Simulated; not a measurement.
# W2Se2, PBE with spin-orbit coupling: a self-consistent calculation at fixed positions

Program: an electronic-structure code (development build), plane waves with its own PAW datasets. The cell is a known structure type with other elements put in, at an estimated volume. It was generated, and needn't be a real material.

## Input

Lengths are in Å, energies in eV and positions fractional. Keys for the starting density, mixing and convergence are left out.

```yaml
crystal:
  lattice:
    - [0.0, 5.42447028, 5.42447028]
    - [2.71223514, 0.0, 2.71223514]
    - [2.71223514, 2.71223514, 0.0]
  atoms:
    - { symbol: W, position: [0.0, 0.0, 0.0], spin: 1, spin_axis: [0.70711, 0.70711, 0.0] }
    - { symbol: W, position: [0.5, 0.0, 0.0], spin: 1, spin_axis: [0.70711, 0.70711, 0.0] }
    - { symbol: Se, position: [0.125, 0.25, 0.25] }
    - { symbol: Se, position: [0.625, 0.25, 0.25] }
kpoints:
  mp_grid: { grid: [3, 6, 6], shift: [0.0, 0.0, 0.0] }
magnetization:
  noncollinear: true
  spin_orbit: true
scf:
  occupations: { method: fermi_dirac }
hamiltonian:
  pseudopotentials: { kind: paw_fr }
  xc: pbe
basis:
  ecutwfc: 420
```

## Result

- Free energy: -31752.7975 eV per cell, -7938.1994 eV per atom (its zero depends on the PAW datasets)
- Energy extrapolated to zero smearing: -31752.7171 eV per cell
- Valence electrons: 60
- k-points at the start of the run: 108 (the crystal's symmetry wasn't imposed)
- Spin: spinor wavefunctions, with every site's spin moment under 0.01 μB

Electrons near each atom are the smooth valence density's integral over a sphere (radii in Å: W 1.40, Se 1.40). The spheres may overlap, only waves up to 11 Å⁻¹ are summed, and the values aren't ionic charges.

| Atom | Electrons |
|---|---|
| W 1 | 12.81 |
| W 2 | 12.81 |
| Se 3 | 15.89 |
| Se 4 | 15.89 |

Long-wave Fourier components of the smooth valence density, as its integral over the cell times exp(-iG·r), in electrons:

| h k l | d, Å | Re | Im |
|---|---|---|---|
| 0 0 1 | 3.132 | 15.4 | -22.3 |
| 0 1 0 | 3.132 | 15.4 | -22.3 |
| 2 0 0 | 3.132 | 15.4 | -22.3 |
| 2 1 1 | 3.132 | 15.4 | 22.3 |
| 0 1 1 | 2.712 | -7.22 | 0.00 |
| 2 0 1 | 2.712 | -7.22 | 0.00 |
| 2 1 0 | 2.712 | -7.22 | 0.00 |
| 0 1 -1 | 1.918 | 22.2 | 0.00 |
| 2 0 -1 | 1.918 | 22.2 | 0.00 |
| 2 1 2 | 1.918 | 22.2 | 0.00 |
| 2 2 1 | 1.918 | 22.2 | 0.00 |
| 2 -1 0 | 1.918 | 22.2 | 0.00 |
| 4 1 1 | 1.918 | 22.2 | 0.00 |
| 0 1 2 | 1.635 | 4.77 | 12.3 |

This state isn't known to be the ground state.
